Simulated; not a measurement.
# Co2Na2F6, a composed functional: a self-consistent calculation at fixed positions

Program: an electronic-structure code (development build), plane waves with its own PAW datasets. The cell is a known structure type with other elements put in, then strained and with its atoms displaced. It was generated, and needn't be a real material.

## Input

Lengths are in Å, energies in eV and positions fractional. Keys for the starting density, mixing and convergence are left out.

```yaml
crystal:
  lattice:
    - [3.049389, 0.013559, 0.044029]
    - [1.502196, -4.897518, 0.168713]
    - [-0.107462, 0.215779, -7.483724]
  atoms:
    - { symbol: Co, position: [0.007372, 0.002368, 0.993278] }
    - { symbol: Co, position: [0.012955, 0.00317, 0.491187] }
    - { symbol: Na, position: [0.23116, 0.487556, 0.750894] }
    - { symbol: Na, position: [0.767676, 0.50286, 0.248285] }
    - { symbol: F, position: [0.963721, 0.147372, 0.750603] }
    - { symbol: F, position: [0.060822, 0.853753, 0.242638] }
    - { symbol: F, position: [0.618521, 0.767891, 0.940578] }
    - { symbol: F, position: [0.336065, 0.248594, 0.444071] }
    - { symbol: F, position: [0.36747, 0.254989, 0.04671] }
    - { symbol: F, position: [0.633424, 0.737321, 0.558239] }
kpoints:
  mp_grid: { grid: [6, 4, 3], shift: [0.0, 0.0, 0.0] }
magnetization:
  spin_polarized: false
scf:
  occupations: { method: tetrahedron }
  lower_state_search: "off"
hamiltonian:
  pseudopotentials: { kind: paw }
  xc: { exchange: r2scan, correlation: pbesol }
basis:
  ecutwfc: 500
```

## Result

- Free energy: -18124.9100 eV per cell, -1812.4910 eV per atom (its zero depends on the PAW datasets)
- Valence electrons: 94
- k-points at the start of the run: 38
- Spin: not polarised

Electrons near each atom are the smooth valence density's integral over a sphere (radii in Å: Co 1.39, Na 1.40, F 0.96). The spheres may overlap, only waves up to 11 Å⁻¹ are summed, and the values aren't ionic charges.

| Atom | Electrons |
|---|---|
| Co 1 | 16.97 |
| Co 2 | 16.80 |
| Na 3 | 8.37 |
| Na 4 | 8.34 |
| F 5 | 6.78 |
| F 6 | 6.77 |
| F 7 | 6.79 |
| F 8 | 6.78 |
| F 9 | 6.77 |
| F 10 | 6.74 |

Long-wave Fourier components of the smooth valence density, as its integral over the cell times exp(-iG·r), in electrons:

| h k l | d, Å | Re | Im |
|---|---|---|---|
| 0 0 1 | 7.471 | 0.57 | 0.42 |
| 0 1 0 | 4.898 | 22.0 | -1.05 |
| 0 1 -1 | 4.212 | -1.30 | 0.20 |
| 0 1 1 | 3.990 | 3.19 | 0.03 |
| 0 0 2 | 3.736 | 19.2 | 2.67 |
| 0 1 -2 | 3.058 | 30.7 | -3.76 |
| 1 0 0 | 2.919 | 22.3 | -3.33 |
| 1 1 0 | 2.902 | 14.8 | -3.77 |
| 0 1 2 | 2.889 | 31.9 | 2.35 |
| 1 1 -1 | 2.748 | 2.65 | 3.09 |
| 1 0 -1 | 2.729 | -5.07 | 1.11 |
| 1 0 1 | 2.709 | 3.37 | -0.04 |
| 1 1 1 | 2.665 | -1.53 | 0.76 |
| 0 0 3 | 2.490 | -0.41 | 0.22 |

This state isn't known to be the ground state.
